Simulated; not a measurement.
# Te6Rb2Hf2Ag2, PBE: a self-consistent calculation at fixed positions

Program: an electronic-structure code (development build), plane waves with its own PAW datasets. The cell is disordered. It was generated, and needn't be a real material.

## Input

Lengths are in Å, energies in eV and positions fractional. Keys for the starting density, mixing and convergence are left out.

```yaml
crystal:
  lattice:
    - [6.860177, -0.332551, 0.497165]
    - [-1.054353, 7.328197, 0.645195]
    - [0.201115, -0.172828, 7.801068]
  atoms:
    - { symbol: Te, position: [0.602218, 0.553319, 0.696694] }
    - { symbol: Te, position: [0.013116, 0.916265, 0.008772] }
    - { symbol: Rb, position: [0.132217, 0.647849, 0.692812] }
    - { symbol: Rb, position: [0.277812, 0.178076, 0.601058] }
    - { symbol: Te, position: [0.02118, 0.493654, 0.113431] }
    - { symbol: Te, position: [0.29903, 0.252093, 0.030258] }
    - { symbol: Hf, position: [0.808901, 0.921766, 0.483735] }
    - { symbol: Hf, position: [0.795517, 0.213587, 0.8516] }
    - { symbol: Te, position: [0.596658, 0.145606, 0.231037] }
    - { symbol: Te, position: [0.240916, 0.868375, 0.292008] }
    - { symbol: Ag, position: [0.588353, 0.7602, 0.007277] }
    - { symbol: Ag, position: [0.836258, 0.357631, 0.459626] }
kpoints:
  mp_grid: { grid: [3, 3, 3], shift: [0.0, 0.5, 0.0] }
magnetization:
  spin_polarized: false
scf:
  occupations: { method: fermi_dirac }
  lower_state_search: "off"
hamiltonian:
  pseudopotentials: { kind: paw }
  xc: pbe
basis:
  ecutwfc: 420
```

## Result

- Free energy: -95035.3030 eV per cell, -7919.6086 eV per atom (its zero depends on the PAW datasets)
- Energy extrapolated to zero smearing: -95035.1484 eV per cell
- Valence electrons: 204
- k-points at the start of the run: 14
- Spin: not polarised

Electrons near each atom are the smooth valence density's integral over a sphere (radii in Å: Te 1.40, Rb 1.40, Hf 1.40, Ag 1.40). The spheres may overlap, only waves up to 11 Å⁻¹ are summed, and the values aren't ionic charges.

| Atom | Electrons |
|---|---|
| Te 1 | 14.11 |
| Te 2 | 14.10 |
| Rb 3 | 7.52 |
| Rb 4 | 7.51 |
| Te 5 | 14.04 |
| Te 6 | 14.10 |
| Hf 7 | 23.58 |
| Hf 8 | 23.61 |
| Te 9 | 14.12 |
| Te 10 | 14.12 |
| Ag 11 | 17.86 |
| Ag 12 | 18.01 |

Long-wave Fourier components of the smooth valence density, as its integral over the cell times exp(-iG·r), in electrons:

| h k l | d, Å | Re | Im |
|---|---|---|---|
| 0 0 1 | 7.742 | 14.9 | -4.28 |
| 0 1 0 | 7.283 | 18.1 | -12.7 |
| 1 0 0 | 6.728 | 14.8 | 41.7 |
| 0 1 1 | 5.533 | 4.56 | -21.5 |
| 1 -1 0 | 5.489 | -11.1 | 6.70 |
| 1 0 1 | 5.386 | -25.0 | -21.1 |
| 0 1 -1 | 5.102 | -9.39 | 14.1 |
| 1 0 -1 | 4.817 | 12.4 | -16.2 |
| 1 -1 1 | 4.543 | -9.46 | 26.3 |
| 1 1 0 | 4.531 | 13.3 | 1.18 |
| 1 -1 -1 | 4.415 | 15.6 | -14.9 |
| 1 1 1 | 4.145 | 0.74 | 16.7 |
| 0 0 2 | 3.871 | 32.4 | -0.47 |
| 1 1 -1 | 3.712 | -18.0 | -23.7 |

This state isn't known to be the ground state.
